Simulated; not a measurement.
# ThBa2Cu2S5, r2SCAN: a self-consistent calculation at fixed positions

Program: an electronic-structure code (development build), plane waves with its own PAW datasets. The cell is strained, with displaced atoms. It was generated, and needn't be a real material.

## Input

Lengths are in Å, energies in eV and positions fractional. Keys for the starting density, mixing and convergence are left out.

```yaml
crystal:
  lattice:
    - [-0.199604, 4.201084, 0.013479]
    - [6.889356, -2.429382, 0.26174]
    - [-3.132429, 2.203723, -8.468789]
  atoms:
    - { symbol: Th, position: [0.959328, 0.988021, 0.985525] }
    - { symbol: Ba, position: [0.196183, 0.65853, 0.303385] }
    - { symbol: Ba, position: [0.821362, 0.34471, 0.694918] }
    - { symbol: Cu, position: [0.563739, 0.833474, 0.702068] }
    - { symbol: Cu, position: [0.433038, 0.161772, 0.290734] }
    - { symbol: S, position: [0.164753, 0.985313, 0.694903] }
    - { symbol: S, position: [0.810536, 0.020284, 0.316852] }
    - { symbol: S, position: [0.37567, 0.700402, 0.936956] }
    - { symbol: S, position: [0.64977, 0.321858, 0.06817] }
    - { symbol: S, position: [0.44704, 0.490946, 0.494286] }
kpoints:
  mp_grid: { grid: [5, 3, 2], shift: [0.0, 0.0, 0.0] }
magnetization:
  spin_polarized: false
scf:
  occupations: { method: fermi_dirac, width: 0.014 }
  lower_state_search: "off"
hamiltonian:
  pseudopotentials: { kind: paw }
  xc: r2scan
basis:
  ecutwfc: 500
```

## Result

- Free energy: -42981.8102 eV per cell, -4298.1810 eV per atom (its zero depends on the PAW datasets)
- Energy extrapolated to zero smearing: -42981.8102 eV per cell
- Valence electrons: 100
- k-points at the start of the run: 16
- Spin: not polarised

Electrons near each atom are the smooth valence density's integral over a sphere (radii in Å: Th 1.40, Ba 1.40, Cu 1.40, S 1.32). The spheres may overlap, only waves up to 11 Å⁻¹ are summed, and the values aren't ionic charges.

| Atom | Electrons |
|---|---|
| Th 1 | 8.58 |
| Ba 2 | 7.36 |
| Ba 3 | 7.36 |
| Cu 4 | 18.62 |
| Cu 5 | 18.61 |
| S 6 | 5.52 |
| S 7 | 5.45 |
| S 8 | 5.47 |
| S 9 | 5.36 |
| S 10 | 5.46 |

Long-wave Fourier components of the smooth valence density, as the integral over the cell of the density times exp(-iG·r), in electrons:

| h k l | d, Å | Re | Im |
|---|---|---|---|
| 0 0 1 | 8.349 | -5.24 | 0.39 |
| 0 1 0 | 6.282 | 20.0 | 0.78 |
| 0 1 -1 | 6.269 | 26.9 | -0.17 |
| 0 1 1 | 4.306 | -19.9 | 0.91 |
| 0 1 -2 | 4.293 | -19.4 | -0.57 |
| 0 0 2 | 4.174 | -26.2 | 0.40 |
| 1 -1 1 | 4.075 | -22.6 | 0.23 |
| 1 0 0 | 3.874 | -25.2 | 0.45 |
| 1 -1 0 | 3.873 | -5.54 | 2.89 |
| 1 0 1 | 3.665 | -2.42 | 3.89 |
| 1 -1 2 | 3.482 | 20.4 | 3.69 |
| 0 2 -1 | 3.386 | 32.6 | 0.84 |
| 1 0 -1 | 3.381 | 21.1 | 0.80 |
| 1 -2 1 | 3.216 | -3.59 | 2.10 |

This state isn't known to be the ground state.
